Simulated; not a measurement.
# Nd2Bi2, r2SCAN: a self-consistent calculation at fixed positions

Program: an electronic-structure code (development build), plane waves with its own PAW datasets. The cell matches entry 9008686 of the Crystallography Open Database, at 1.018 times its volume per atom.

## Input

Lengths are in Å, energies in eV and positions fractional. Keys for the starting density, mixing and convergence are left out.

```yaml
crystal:
  lattice:
    - [3.23151218, 3.23151218, 6.46302435]
    - [-3.23151218, 3.23151218, 0.0]
    - [3.23151218, 3.23151218, 0.0]
  atoms:
    - { symbol: Nd, position: [0.0, 0.0, 0.0], spin: 3.0 }
    - { symbol: Nd, position: [0.5, 0.5, 0.0], spin: -3.0 }
    - { symbol: Bi, position: [0.0, 0.5, 0.5], spin: 0.0 }
    - { symbol: Bi, position: [0.5, 0.0, 0.5], spin: 0.0 }
kpoints:
  mp_grid: { grid: [3, 4, 5], shift: [0.0, 0.5, 0.5] }
magnetization:
  spin_polarized: true
scf:
  occupations: { method: gaussian, width: 0.0973 }
hamiltonian:
  pseudopotentials: { kind: paw }
  xc: r2scan
basis:
  ecutwfc: 500
```

## Result

- Free energy: -39517.4631 eV per cell, -9879.3658 eV per atom (its zero depends on the PAW datasets)
- Energy extrapolated to zero smearing: -39517.4631 eV per cell
- Valence electrons: 58
- k-points at the start of the run: 16
- Spin: collinear
- Total spin moment of the cell: about 0.0 μB

Electrons near each atom are the smooth valence density's integral over a sphere (radii in Å: Nd 1.40, Bi 1.40). The spheres may overlap, only waves up to 11 Å⁻¹ are summed, and the values aren't ionic charges. The spin moments are the program's own, from other spheres that don't overlap.

| Atom | Electrons | Spin moment, μB |
|---|---|---|
| Nd 1 | 11.45 | 3.18 |
| Nd 2 | 11.45 | -3.18 |
| Bi 3 | 13.10 | -0.03 |
| Bi 4 | 13.10 | 0.03 |

Long-wave Fourier components of the smooth valence density, as its integral over the cell times exp(-iG·r), in electrons:

| h k l | d, Å | Re | Im |
|---|---|---|---|
| 0 0 1 | 3.731 | -3.18 | 0.00 |
| 2 0 1 | 3.731 | -3.18 | 0.00 |
| 1 1 0 | 3.731 | -3.18 | 0.00 |
| 1 -1 0 | 3.731 | -3.18 | 0.00 |
| 1 1 1 | 3.232 | 31.4 | 0.00 |
| 1 -1 1 | 3.232 | 31.4 | 0.00 |
| 2 0 0 | 3.232 | 31.4 | 0.00 |
| 2 0 2 | 2.285 | 19.5 | 0.00 |
| 0 2 0 | 2.285 | 19.5 | 0.00 |
| 1 1 -1 | 2.285 | 19.5 | 0.00 |
| 1 -1 -1 | 2.285 | 19.5 | 0.00 |
| 3 1 1 | 2.285 | 19.5 | 0.00 |
| 3 -1 1 | 2.285 | 19.5 | 0.00 |
| 1 1 2 | 1.949 | -2.05 | 0.00 |

This state isn't known to be the ground state. An open f shell has many self-consistent states, and a run often ends in a higher one.
